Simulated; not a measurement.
# SiCH6, r2SCANh: a self-consistent calculation at fixed positions

Program: an electronic-structure code (development build), plane waves with its own PAW datasets. The system is an isolated atom, molecule or cluster in a periodic box.

## Input

Lengths are in Å, energies in eV and positions fractional. Keys for the starting density, mixing and convergence are left out.

```yaml
crystal:
  lattice:
    - [12.473431, 0.0, 0.0]
    - [0.0, 13.716654, 0.0]
    - [0.0, 0.0, 13.348737]
  atoms:
    - { symbol: Si, position: [0.494103768, 0.483734367, 0.444298605] }
    - { symbol: C, position: [0.502161441, 0.546612861, 0.571045369] }
    - { symbol: H, position: [0.47913357, 0.372948823, 0.467915115] }
    - { symbol: H, position: [0.58987948, 0.481932524, 0.393253861] }
    - { symbol: H, position: [0.41012052, 0.512538875, 0.383228002] }
    - { symbol: H, position: [0.571367061, 0.521671976, 0.616771998] }
    - { symbol: H, position: [0.526108704, 0.627051177, 0.537033699] }
    - { symbol: H, position: [0.431730752, 0.5522307, 0.605761006] }
kpoints:
  mp_grid: { grid: [1, 1, 1], shift: [0, 0, 0] }
magnetization:
  spin_polarized: false
scf:
  occupations: { method: gaussian, width: 0.0854 }
hamiltonian:
  pseudopotentials: { kind: paw }
  xc: r2scanh
basis:
  ecutwfc: 500
```

## Result

- Free energy: -986.3367 eV per cell, -123.2921 eV per atom (its zero depends on the PAW datasets)
- Valence electrons: 14
- k-points at the start of the run: 1
- Spin: not polarised

Electrons near each atom are the smooth valence density's integral over a sphere (radii in Å: Si 1.40, C 1.06, H 0.66). The spheres may overlap, only waves up to 11 Å⁻¹ are summed, and the values aren't ionic charges.

| Atom | Electrons |
|---|---|
| Si 1 | 4.25 |
| C 2 | 4.45 |
| H 3 | 0.70 |
| H 4 | 0.80 |
| H 5 | 0.79 |
| H 6 | 0.84 |
| H 7 | 0.73 |
| H 8 | 1.00 |

Long-wave Fourier components of the smooth valence density, as its integral over the cell times exp(-iG·r), in electrons:

| h k l | d, Å | Re | Im |
|---|---|---|---|
| 0 1 0 | 13.717 | -12.7 | 1.08 |
| 0 0 1 | 13.349 | -11.9 | 0.39 |
| 1 0 0 | 12.473 | -12.9 | -0.04 |
| 0 1 1 | 9.566 | 9.53 | -1.18 |
| 0 1 -1 | 9.566 | 12.0 | -0.57 |
| 1 1 0 | 9.228 | 11.6 | -1.01 |
| 1 -1 0 | 9.228 | 11.8 | 1.05 |
| 1 0 1 | 9.114 | 10.9 | -0.49 |
| 1 0 -1 | 9.114 | 11.3 | 0.56 |
| 1 1 1 | 7.591 | -8.55 | 1.22 |
| 1 1 -1 | 7.591 | -11.2 | 0.41 |
| 1 -1 1 | 7.591 | -11.0 | -0.37 |
| 1 -1 -1 | 7.591 | -9.07 | -1.35 |
| 0 2 0 | 6.858 | 9.40 | -2.02 |

This state isn't known to be the ground state.
